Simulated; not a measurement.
# ClLuF4Re2, PBE: a self-consistent calculation at fixed positions

Program: an electronic-structure code (development build), plane waves with its own PAW datasets. The cell is a known structure type with other elements put in, at an estimated volume. It was generated, and needn't be a real material.

## Input

Lengths are in Å, energies in eV and positions fractional. Keys for the starting density, mixing and convergence are left out.

```yaml
crystal:
  lattice:
    - [3.583683, 0.0, 0.0]
    - [0.0, 3.583683, 0.0]
    - [0.0, 0.0, 8.301187]
  atoms:
    - { symbol: Cl, position: [0.0, 0.0, 0.5] }
    - { symbol: Lu, position: [0.0, 0.0, 0.0] }
    - { symbol: F, position: [0.5, 0.0, 0.848] }
    - { symbol: F, position: [0.0, 0.5, 0.848] }
    - { symbol: F, position: [0.5, 0.0, 0.152] }
    - { symbol: F, position: [0.0, 0.5, 0.152] }
    - { symbol: Re, position: [0.5, 0.5, 0.7193] }
    - { symbol: Re, position: [0.5, 0.5, 0.2807] }
kpoints:
  mp_grid: { grid: [5, 5, 2], shift: [0.5, 0.5, 0.5] }
magnetization:
  spin_polarized: false
scf:
  occupations: { method: gaussian, width: 0.0472 }
  lower_state_search: "off"
hamiltonian:
  pseudopotentials: { kind: paw }
  xc: pbe
basis:
  ecutwfc: 420
```

## Result

- Free energy: -40770.6467 eV per cell, -5096.3308 eV per atom (its zero depends on the PAW datasets)
- Energy extrapolated to zero smearing: -40770.6432 eV per cell
- Valence electrons: 90
- k-points at the start of the run: 6
- Spin: not polarised

Electrons near each atom are the smooth valence density's integral over a sphere (radii in Å: Cl 1.28, Lu 1.40, F 0.96, Re 1.40). The spheres may overlap, only waves up to 11 Å⁻¹ are summed, and the values aren't ionic charges.

| Atom | Electrons |
|---|---|
| Cl 1 | 6.08 |
| Lu 2 | 23.23 |
| F 3 | 6.86 |
| F 4 | 6.86 |
| F 5 | 6.86 |
| F 6 | 6.86 |
| Re 7 | 13.60 |
| Re 8 | 13.60 |

Long-wave Fourier components of the smooth valence density, as its integral over the cell times exp(-iG·r), in electrons:

| h k l | d, Å | Re | Im |
|---|---|---|---|
| 0 0 1 | 8.301 | 27.2 | 0.00 |
| 0 0 2 | 4.151 | -2.93 | 0.00 |
| 0 1 0 | 3.584 | 3.58 | 0.00 |
| 1 0 0 | 3.584 | 3.58 | 0.00 |
| 0 1 1 | 3.290 | 17.5 | 0.00 |
| 0 1 -1 | 3.290 | 17.5 | 0.00 |
| 1 0 1 | 3.290 | 17.5 | 0.00 |
| 1 0 -1 | 3.290 | 17.5 | 0.00 |
| 0 0 3 | 2.767 | 1.92 | 0.00 |
| 0 1 2 | 2.712 | 32.7 | 0.00 |
| 0 1 -2 | 2.712 | 32.7 | 0.00 |
| 1 0 2 | 2.712 | 32.7 | 0.00 |
| 1 0 -2 | 2.712 | 32.7 | 0.00 |
| 1 1 0 | 2.534 | 12.2 | 0.00 |

This state isn't known to be the ground state.
